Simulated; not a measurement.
# La2Si3Bi2, r2SCAN: a self-consistent calculation at fixed positions

Program: an electronic-structure code (development build), plane waves with its own PAW datasets. The cell is a crystal's, with a point defect. It was generated, and needn't be a real material.

## Input

Lengths are in Å, energies in eV and positions fractional. Keys for the starting density, mixing and convergence are left out.

```yaml
crystal:
  lattice:
    - [2.215782, 3.847181, -0.008315]
    - [-2.254182, 3.86935, 0.000696]
    - [-0.024559, -0.01199, 12.144592]
  atoms:
    - { symbol: La, position: [0.012049, 0.012235, 0.193617] }
    - { symbol: La, position: [0.017866, 0.982684, 0.82474] }
    - { symbol: Si, position: [0.351531, 0.310734, 0.991906] }
    - { symbol: Si, position: [0.679112, 0.669249, 0.002058] }
    - { symbol: Si, position: [0.327527, 0.338331, 0.361327] }
    - { symbol: Bi, position: [0.339398, 0.328058, 0.582668] }
    - { symbol: Bi, position: [0.660061, 0.63458, 0.418698] }
kpoints:
  mp_grid: { grid: [5, 5, 2], shift: [0.5, 0.5, 0.5] }
magnetization:
  spin_polarized: false
scf:
  occupations: { method: fermi_dirac }
  lower_state_search: "off"
hamiltonian:
  pseudopotentials: { kind: paw }
  xc: r2scan
basis:
  ecutwfc: 500
```

## Result

- Free energy: -39269.6535 eV per cell, -5609.9505 eV per atom (its zero depends on the PAW datasets)
- Energy extrapolated to zero smearing: -39269.5641 eV per cell
- Valence electrons: 64
- k-points at the start of the run: 25
- Spin: not polarised

Electrons near each atom are the smooth valence density's integral over a sphere (radii in Å: La 1.40, Si 1.40, Bi 1.40). The spheres may overlap, only waves up to 11 Å⁻¹ are summed, and the values aren't ionic charges.

| Atom | Electrons |
|---|---|
| La 1 | 8.12 |
| La 2 | 8.10 |
| Si 3 | 3.19 |
| Si 4 | 3.18 |
| Si 5 | 3.43 |
| Bi 6 | 12.87 |
| Bi 7 | 12.99 |

Long-wave Fourier components of the smooth valence density, as its integral over the cell times exp(-iG·r), in electrons:

| h k l | d, Å | Re | Im |
|---|---|---|---|
| 0 0 1 | 12.145 | -11.7 | -3.06 |
| 0 0 2 | 6.072 | 7.35 | 4.20 |
| 0 0 3 | 4.048 | -5.85 | 1.49 |
| 0 1 0 | 3.885 | -2.62 | -2.87 |
| 1 1 0 | 3.858 | 0.50 | -0.08 |
| 1 0 0 | 3.851 | -2.23 | -2.56 |
| 0 1 1 | 3.703 | 18.6 | 3.31 |
| 0 1 -1 | 3.697 | 7.08 | 0.78 |
| 1 1 -1 | 3.679 | 17.6 | 0.24 |
| 1 0 -1 | 3.676 | 4.81 | 0.46 |
| 1 1 1 | 3.675 | 0.97 | -1.01 |
| 1 0 1 | 3.666 | 18.8 | 0.97 |
| 0 1 2 | 3.276 | -23.4 | -1.74 |
| 0 1 -2 | 3.268 | -0.68 | 1.09 |

This state isn't known to be the ground state.
